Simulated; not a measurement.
# ZrSiO3, r2SCAN: a self-consistent calculation at fixed positions

Program: an electronic-structure code (development build), plane waves with its own PAW datasets. The cell is a known structure type with other elements put in, at an estimated volume. It was generated, and needn't be a real material.

## Input

Lengths are in Å, energies in eV and positions fractional. Keys for the starting density, mixing and convergence are left out.

```yaml
crystal:
  lattice:
    - [3.804336, 0.0, 0.0]
    - [0.0, 3.804336, 0.0]
    - [0.0, 0.0, 3.804336]
  atoms:
    - { symbol: Zr, position: [0.0, 0.0, 0.0] }
    - { symbol: Si, position: [0.5, 0.5, 0.5] }
    - { symbol: O, position: [0.5, 0.0, 0.0] }
    - { symbol: O, position: [0.0, 0.5, 0.0] }
    - { symbol: O, position: [0.0, 0.0, 0.5] }
kpoints:
  mp_grid: { grid: [5, 5, 5], shift: [0.5, 0.5, 0.5] }
magnetization:
  spin_polarized: false
scf:
  occupations: { method: fermi_dirac }
  lower_state_search: "off"
hamiltonian:
  pseudopotentials: { kind: paw }
  xc: r2scan
basis:
  ecutwfc: 500
```

## Result

- Free energy: -6539.3461 eV per cell, -1307.8692 eV per atom (its zero depends on the PAW datasets)
- Energy extrapolated to zero smearing: -6539.3461 eV per cell
- Valence electrons: 34
- k-points at the start of the run: 10
- Spin: not polarised

Electrons near each atom are the smooth valence density's integral over a sphere (radii in Å: Zr 1.40, Si 1.40, O 0.95). The spheres may overlap, only waves up to 11 Å⁻¹ are summed, and the values aren't ionic charges.

| Atom | Electrons |
|---|---|
| Zr 1 | 11.95 |
| Si 2 | 2.46 |
| O 3 | 5.91 |
| O 4 | 5.91 |
| O 5 | 5.91 |

Long-wave Fourier components of the smooth valence density, as its integral over the cell times exp(-iG·r), in electrons:

| h k l | d, Å | Re | Im |
|---|---|---|---|
| 0 0 1 | 3.804 | 11.0 | 0.00 |
| 0 1 0 | 3.804 | 11.0 | 0.00 |
| 1 0 0 | 3.804 | 11.0 | 0.00 |
| 0 1 1 | 2.690 | 1.61 | 0.00 |
| 0 1 -1 | 2.690 | 1.61 | 0.00 |
| 1 0 1 | 2.690 | 1.61 | 0.00 |
| 1 0 -1 | 2.690 | 1.61 | 0.00 |
| 1 1 0 | 2.690 | 1.61 | 0.00 |
| 1 -1 0 | 2.690 | 1.61 | 0.00 |
| 1 1 1 | 2.196 | -6.78 | 0.00 |
| 1 1 -1 | 2.196 | -6.78 | 0.00 |
| 1 -1 1 | 2.196 | -6.78 | 0.00 |
| 1 -1 -1 | 2.196 | -6.78 | 0.00 |
| 0 0 2 | 1.902 | 11.6 | 0.00 |

This state isn't known to be the ground state.
